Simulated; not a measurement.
# Mn2S2, B3LYP: a self-consistent calculation at fixed positions

Program: an electronic-structure code (development build), plane waves with its own PAW datasets. The cell is a known structure type with other elements put in, then strained and with its atoms displaced. It was generated, and needn't be a real material.

## Input

Lengths are in Å, energies in eV and positions fractional. Keys for the starting density, mixing and convergence are left out.

```yaml
crystal:
  lattice:
    - [1.901648, 3.35767, -0.096096]
    - [-1.954963, 3.388451, -0.069937]
    - [-0.042667, -0.156353, 6.218235]
  atoms:
    - { symbol: Mn, position: [0.342035, 0.336924, 0.986771] }
    - { symbol: Mn, position: [0.669227, 0.649904, 0.491938] }
    - { symbol: S, position: [0.324876, 0.33903, 0.385188] }
    - { symbol: S, position: [0.661379, 0.675616, 0.888411] }
kpoints:
  mp_grid: { grid: [3, 3, 2], shift: [0, 0, 0] }
magnetization:
  spin_polarized: false
scf:
  occupations: { method: fermi_dirac }
hamiltonian:
  pseudopotentials: { kind: paw }
  xc: b3lyp
basis:
  ecutwfc: 420
```

## Result

The hybrid ran on the mesh above. Its free energy and density were then corrected to a 5×5×3 mesh, by adding the change that a BLYP run showed between the two meshes.

- Free energy: -9621.1389 eV per cell, -2405.2847 eV per atom (its zero depends on the PAW datasets)
- Valence electrons: 42
- k-points at the start of the run: 10
- Spin: not polarised

Electrons near each atom are the smooth valence density's integral over a sphere (radii in Å: Mn 1.40, S 1.32). The spheres may overlap, only waves up to 11 Å⁻¹ are summed, and the values aren't ionic charges.

| Atom | Electrons |
|---|---|
| Mn 1 | 14.42 |
| Mn 2 | 14.41 |
| S 3 | 5.49 |
| S 4 | 5.50 |

Long-wave Fourier components of the smooth valence density, as its integral over the cell times exp(-iG·r), in electrons:

| h k l | d, Å | Re | Im |
|---|---|---|---|
| 0 0 1 | 6.212 | 0.02 | 0.36 |
| 0 1 0 | 3.371 | -15.3 | -0.29 |
| 1 1 0 | 3.370 | -12.7 | 0.00 |
| 1 0 0 | 3.323 | -14.3 | 0.26 |
| 0 0 2 | 3.106 | 21.9 | 8.34 |
| 1 1 -1 | 3.026 | -1.91 | 15.5 |
| 0 1 -1 | 2.978 | 2.69 | -13.7 |
| 1 0 -1 | 2.976 | 1.08 | -13.9 |
| 0 1 1 | 2.947 | -0.98 | -13.6 |
| 1 1 1 | 2.902 | 1.49 | 15.0 |
| 1 0 1 | 2.886 | -2.45 | -14.4 |
| 1 1 -2 | 2.343 | -7.17 | 2.32 |
| 1 0 -2 | 2.312 | -9.59 | 2.96 |
| 0 1 -2 | 2.299 | -10.2 | 2.32 |

This state isn't known to be the ground state.
